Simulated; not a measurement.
# GeCu2Se4Cd, PBE: a self-consistent calculation at fixed positions

Program: an electronic-structure code (development build), plane waves with its own PAW datasets. The cell is strained, with displaced atoms. It was generated, and needn't be a real material.

## Input

Lengths are in Å, energies in eV and positions fractional. Keys for the starting density, mixing and convergence are left out.

```yaml
crystal:
  lattice:
    - [-0.013991, 5.627865, 0.014818]
    - [5.64806, -0.013991, 0.032031]
    - [2.786238, 2.79269, -5.360043]
  atoms:
    - { symbol: Ge, position: [0.514119, 0.561183, 0.958211] }
    - { symbol: Cu, position: [0.267168, 0.791214, 0.506598] }
    - { symbol: Cu, position: [0.74284, 0.194695, 0.536622] }
    - { symbol: Se, position: [0.419757, 0.450341, 0.726896] }
    - { symbol: Se, position: [0.57861, 0.14629, 0.247485] }
    - { symbol: Se, position: [0.835779, 0.864451, 0.734631] }
    - { symbol: Se, position: [0.065689, 0.584492, 0.276283] }
    - { symbol: Cd, position: [0.955081, 0.981303, 0.036632] }
kpoints:
  mp_grid: { grid: [4, 4, 4], shift: [0.0, 0.0, 0.0] }
magnetization:
  spin_polarized: false
scf:
  occupations: { method: fermi_dirac }
  lower_state_search: "off"
hamiltonian:
  pseudopotentials: { kind: paw }
  xc: pbe
basis:
  ecutwfc: 420
```

## Result

- Free energy: -47675.1639 eV per cell, -5959.3955 eV per atom (its zero depends on the PAW datasets)
- Energy extrapolated to zero smearing: -47675.1610 eV per cell
- Valence electrons: 136
- k-points at the start of the run: 36
- Spin: not polarised

Electrons near each atom are the smooth valence density's integral over a sphere (radii in Å: Ge 1.40, Cu 1.40, Se 1.40, Cd 1.40). The spheres may overlap, only waves up to 11 Å⁻¹ are summed, and the values aren't ionic charges.

| Atom | Electrons |
|---|---|
| Ge 1 | 13.72 |
| Cu 2 | 18.80 |
| Cu 3 | 19.06 |
| Se 4 | 15.35 |
| Se 5 | 15.35 |
| Se 6 | 15.91 |
| Se 7 | 15.15 |
| Cd 8 | 18.87 |

Long-wave Fourier components of the smooth valence density, as its integral over the cell times exp(-iG·r), in electrons:

| h k l | d, Å | Re | Im |
|---|---|---|---|
| 0 0 1 | 5.383 | -11.0 | 3.76 |
| 0 1 0 | 5.025 | 8.51 | 9.04 |
| 1 0 0 | 4.998 | -2.59 | 12.0 |
| 0 1 1 | 4.978 | -9.00 | -2.14 |
| 1 0 1 | 4.977 | -0.61 | -5.46 |
| 1 -1 0 | 3.997 | -4.78 | 6.15 |
| 1 1 1 | 3.977 | -2.87 | 14.2 |
| 1 1 0 | 3.217 | 45.5 | 40.9 |
| 1 -1 1 | 3.216 | 39.1 | 41.7 |
| 1 -1 -1 | 3.202 | 61.7 | -36.5 |
| 1 1 2 | 3.181 | 57.9 | -49.7 |
| 0 1 -1 | 3.045 | 4.50 | 7.53 |
| 1 0 -1 | 3.033 | 10.1 | 15.3 |
| 1 0 2 | 3.019 | 13.4 | -7.46 |

This state isn't known to be the ground state.
